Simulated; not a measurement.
# Cr2Se2, revPBE: a self-consistent calculation at fixed positions

Program: an electronic-structure code (development build), plane waves with its own PAW datasets. The cell is a known structure type with other elements put in, then strained and with its atoms displaced. It was generated, and needn't be a real material.

## Input

Lengths are in Å, energies in eV and positions fractional. Keys for the starting density, mixing and convergence are left out.

```yaml
crystal:
  lattice:
    - [3.64862, -0.015179, -0.013395]
    - [-1.837456, 3.174673, 0.004582]
    - [-0.022354, -0.004077, 6.040773]
  atoms:
    - { symbol: Cr, position: [0.013215, 0.063817, 0.953377] }
    - { symbol: Cr, position: [0.041358, 0.029281, 0.490271] }
    - { symbol: Se, position: [0.342551, 0.699302, 0.258847] }
    - { symbol: Se, position: [0.810931, 0.4494, 0.747206] }
kpoints:
  mp_grid: { grid: [6, 6, 3], shift: [0.0, 0.0, 0.5] }
magnetization:
  spin_polarized: false
scf:
  occupations: { method: fermi_dirac, width: 0.0708 }
  lower_state_search: "off"
hamiltonian:
  pseudopotentials: { kind: paw }
  xc: revpbe
basis:
  ecutwfc: 420
```

## Result

- Free energy: -17707.6135 eV per cell, -4426.9034 eV per atom (its zero depends on the PAW datasets)
- Energy extrapolated to zero smearing: -17707.5457 eV per cell
- Valence electrons: 60
- k-points at the start of the run: 56
- Spin: not polarised

Electrons near each atom are the smooth valence density's integral over a sphere (radii in Å: Cr 1.40, Se 1.40). The spheres may overlap, only waves up to 11 Å⁻¹ are summed, and the values aren't ionic charges.

| Atom | Electrons |
|---|---|
| Cr 1 | 13.38 |
| Cr 2 | 13.37 |
| Se 3 | 15.14 |
| Se 4 | 15.38 |

Long-wave Fourier components of the smooth valence density, as the integral over the cell of the density times exp(-iG·r), in electrons:

| h k l | d, Å | Re | Im |
|---|---|---|---|
| 0 0 1 | 6.041 | -1.56 | 2.87 |
| 1 -1 0 | 3.173 | 4.67 | 2.53 |
| 0 1 0 | 3.167 | 4.29 | 1.63 |
| 1 0 0 | 3.150 | 17.1 | -2.23 |
| 0 0 2 | 3.020 | -4.62 | 7.31 |
| 1 -1 -1 | 2.816 | -15.5 | 1.38 |
| 0 1 -1 | 2.807 | -14.5 | 2.47 |
| 0 1 1 | 2.803 | 13.4 | -6.95 |
| 1 -1 1 | 2.802 | 14.8 | 4.78 |
| 1 0 -1 | 2.801 | 18.3 | -9.74 |
| 1 0 1 | 2.785 | -17.9 | 13.6 |
| 1 -1 -2 | 2.194 | 25.8 | -3.10 |
| 1 0 -2 | 2.188 | 12.8 | -7.48 |
| 0 1 -2 | 2.187 | 22.5 | -13.6 |

This state isn't known to be the ground state. Spin polarisation was switched off, and a magnetic state may lie much lower.
